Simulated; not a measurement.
# As2AgCr, PBEsol: a self-consistent calculation at fixed positions

Program: an electronic-structure code (development build), plane waves with its own PAW datasets. The cell is a known structure type with other elements put in, at an estimated volume. It was generated, and needn't be a real material.

## Input

Lengths are in Å, energies in eV and positions fractional. Keys for the starting density, mixing and convergence are left out.

```yaml
crystal:
  lattice:
    - [1.717141, 2.974174, 0.0]
    - [-1.717141, 2.974174, 0.0]
    - [0.0, -1.982779, 7.091604]
  atoms:
    - { symbol: As, position: [0.125, 0.125, 0.375] }
    - { symbol: As, position: [0.875, 0.875, 0.625] }
    - { symbol: Ag, position: [0.0, 0.0, 0.0] }
    - { symbol: Cr, position: [0.5, 0.5, 0.5] }
kpoints:
  mp_grid: { grid: [6, 6, 3], shift: [0.0, 0.0, 0.0] }
magnetization:
  spin_polarized: false
scf:
  occupations: { method: fermi_dirac }
  lower_state_search: "off"
hamiltonian:
  pseudopotentials: { kind: paw }
  xc: pbesol
basis:
  ecutwfc: 420
```

## Result

- Free energy: -20493.4099 eV per cell, -5123.3525 eV per atom (its zero depends on the PAW datasets)
- Energy extrapolated to zero smearing: -20493.3515 eV per cell
- Valence electrons: 63
- k-points at the start of the run: 34
- Spin: not polarised

Electrons near each atom are the smooth valence density's integral over a sphere (radii in Å: As 1.40, Ag 1.40, Cr 1.40). The spheres may overlap, only waves up to 11 Å⁻¹ are summed, and the values aren't ionic charges.

| Atom | Electrons |
|---|---|
| As 1 | 14.85 |
| As 2 | 14.85 |
| Ag 3 | 17.91 |
| Cr 4 | 15.12 |

Long-wave Fourier components of the smooth valence density, as its integral over the cell times exp(-iG·r), in electrons:

| h k l | d, Å | Re | Im |
|---|---|---|---|
| 0 0 1 | 7.092 | -14.9 | 0.00 |
| 0 0 2 | 3.546 | 24.5 | 0.00 |
| 0 1 0 | 2.946 | 17.0 | 0.00 |
| 1 0 0 | 2.946 | 17.0 | 0.00 |
| 1 1 -1 | 2.946 | 17.0 | 0.00 |
| 0 1 -1 | 2.864 | 21.4 | 0.00 |
| 1 1 0 | 2.864 | 21.4 | 0.00 |
| 1 0 -1 | 2.864 | 21.4 | 0.00 |
| 0 1 1 | 2.596 | 1.63 | 0.00 |
| 1 1 -2 | 2.596 | 1.63 | 0.00 |
| 1 0 1 | 2.596 | 1.63 | 0.00 |
| 1 1 1 | 2.438 | -9.65 | 0.00 |
| 0 1 -2 | 2.438 | -9.65 | 0.00 |
| 1 0 -2 | 2.438 | -9.65 | 0.00 |

This state isn't known to be the ground state.
